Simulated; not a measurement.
# CaSn3, r2SCAN: a self-consistent calculation at fixed positions

Program: an electronic-structure code (development build), plane waves with its own PAW datasets. The cell is strained, with displaced atoms. It was generated, and needn't be a real material.

## Input

Lengths are in Å, energies in eV and positions fractional. Keys for the starting density, mixing and convergence are left out.

```yaml
crystal:
  lattice:
    - [4.588484, -0.074042, 0.005637]
    - [-0.074042, 4.726949, 0.005886]
    - [0.005637, 0.005886, 4.679902]
  atoms:
    - { symbol: Ca, position: [0.978835, 0.034676, 0.020077] }
    - { symbol: Sn, position: [0.004262, 0.493424, 0.444879] }
    - { symbol: Sn, position: [0.494952, 0.991907, 0.477727] }
    - { symbol: Sn, position: [0.490024, 0.546733, 0.016301] }
kpoints:
  mp_grid: { grid: [4, 4, 4], shift: [0.0, 0.5, 0.0] }
magnetization:
  spin_polarized: false
scf:
  occupations: { method: fermi_dirac, width: 0.0928 }
  lower_state_search: "off"
hamiltonian:
  pseudopotentials: { kind: paw }
  xc: r2scan
basis:
  ecutwfc: 500
```

## Result

- Free energy: -19938.6837 eV per cell, -4984.6709 eV per atom (its zero depends on the PAW datasets)
- Energy extrapolated to zero smearing: -19938.6734 eV per cell
- Valence electrons: 52
- k-points at the start of the run: 32
- Spin: not polarised

Electrons near each atom are the smooth valence density's integral over a sphere (radii in Å: Ca 1.40, Sn 1.40). The spheres may overlap, only waves up to 11 Å⁻¹ are summed, and the values aren't ionic charges.

| Atom | Electrons |
|---|---|
| Ca 1 | 8.53 |
| Sn 2 | 12.26 |
| Sn 3 | 12.25 |
| Sn 4 | 12.26 |

Long-wave Fourier components of the smooth valence density, as the integral over the cell of the density times exp(-iG·r), in electrons:

| h k l | d, Å | Re | Im |
|---|---|---|---|
| 0 1 0 | 4.725 | -3.12 | 1.62 |
| 0 0 1 | 4.680 | -2.77 | -7.28 |
| 1 0 0 | 4.587 | -3.42 | -0.31 |
| 1 -1 0 | 3.345 | -3.76 | 5.98 |
| 0 1 1 | 3.329 | -3.05 | 3.02 |
| 0 1 -1 | 3.321 | -3.08 | -0.72 |
| 1 0 1 | 3.280 | -2.51 | -0.90 |
| 1 0 -1 | 3.272 | -2.38 | 2.37 |
| 1 1 0 | 3.240 | -3.04 | -3.33 |
| 1 -1 1 | 2.721 | 26.7 | 5.95 |
| 1 -1 -1 | 2.721 | 25.3 | 1.48 |
| 1 1 1 | 2.668 | 25.7 | 0.74 |
| 1 1 -1 | 2.659 | 26.3 | -3.51 |
| 0 2 0 | 2.363 | 22.1 | -4.20 |

This state isn't known to be the ground state.
